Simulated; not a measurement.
# K2Ni2As2Pb2Li2, r2SCAN: a self-consistent calculation at fixed positions

Program: an electronic-structure code (development build), plane waves with its own PAW datasets. The cell is a stack of two films. It was generated, and needn't be a real material.

## Input

Lengths are in Å, energies in eV and positions fractional. Keys for the starting density, mixing and convergence are left out.

```yaml
crystal:
  lattice:
    - [3.993984, 0.05608, 0.032381]
    - [0.066226, 4.847313, 0.028951]
    - [0.095934, 0.072633, 12.223159]
  atoms:
    - { symbol: K, position: [0.761122, 0.690386, 0.086832], spin: 0.0 }
    - { symbol: K, position: [0.273378, 0.200445, 0.355521], spin: 0.0 }
    - { symbol: Ni, position: [0.766162, 0.19662, 0.208666], spin: 2.0 }
    - { symbol: Ni, position: [0.249889, 0.685866, 0.501871], spin: 2.0 }
    - { symbol: As, position: [0.287232, 0.229608, 0.076083], spin: 0.0 }
    - { symbol: As, position: [0.777106, 0.713321, 0.35595], spin: 0.0 }
    - { symbol: Pb, position: [0.037842, 0.511903, 0.682252], spin: 0.0 }
    - { symbol: Pb, position: [0.093607, 0.041106, 0.890403], spin: 0.0 }
    - { symbol: Li, position: [0.548205, 0.018174, 0.697738], spin: 0.0 }
    - { symbol: Li, position: [0.528431, 0.519849, 0.903139], spin: 0.0 }
kpoints:
  mp_grid: { grid: [5, 4, 2], shift: [0.0, 0.0, 0.5] }
magnetization:
  spin_polarized: true
scf:
  occupations: { method: fermi_dirac }
hamiltonian:
  pseudopotentials: { kind: paw }
  xc: r2scan
basis:
  ecutwfc: 500
```

## Result

- Free energy: -48754.7528 eV per cell, -4875.4753 eV per atom (its zero depends on the PAW datasets)
- Energy extrapolated to zero smearing: -48754.6641 eV per cell
- Valence electrons: 118
- k-points at the start of the run: 20
- Spin: collinear
- Total spin moment of the cell: about 2.0 μB

Electrons near each atom are the smooth valence density's integral over a sphere (radii in Å: K 1.40, Ni 1.38, As 1.40, Pb 1.40, Li 1.40). The spheres may overlap, only waves up to 11 Å⁻¹ are summed, and the values aren't ionic charges. The spin moments are the program's own, from other spheres that don't overlap.

| Atom | Electrons | Spin moment, μB |
|---|---|---|
| K 1 | 8.00 | 0.01 |
| K 2 | 8.01 | 0.02 |
| Ni 3 | 17.29 | 0.82 |
| Ni 4 | 17.27 | 0.70 |
| As 5 | 14.18 | 0.06 |
| As 6 | 13.91 | 0.10 |
| Pb 7 | 12.05 | 0.00 |
| Pb 8 | 12.10 | 0.01 |
| Li 9 | 2.46 | 0.01 |
| Li 10 | 2.55 | 0.01 |

Long-wave Fourier components of the smooth valence density, as its integral over the cell times exp(-iG·r), in electrons:

| h k l | d, Å | Re | Im |
|---|---|---|---|
| 0 0 1 | 12.221 | -0.91 | -21.3 |
| 0 0 2 | 6.111 | 1.80 | -2.43 |
| 0 1 0 | 4.846 | -3.05 | -2.69 |
| 0 1 1 | 4.522 | 5.39 | -35.7 |
| 0 1 -1 | 4.487 | 28.1 | -23.4 |
| 0 0 3 | 4.074 | -2.43 | -7.69 |
| 1 0 0 | 3.993 | 13.6 | -6.49 |
| 0 1 2 | 3.818 | -18.6 | 30.4 |
| 1 0 1 | 3.813 | 20.1 | 16.4 |
| 1 0 -1 | 3.778 | -22.4 | -1.06 |
| 0 1 -2 | 3.776 | 9.25 | 9.84 |
| 1 0 2 | 3.367 | -4.90 | -29.4 |
| 1 0 -2 | 3.318 | -6.96 | -33.2 |
| 0 1 3 | 3.136 | -0.06 | 10.8 |

This state isn't known to be the ground state.
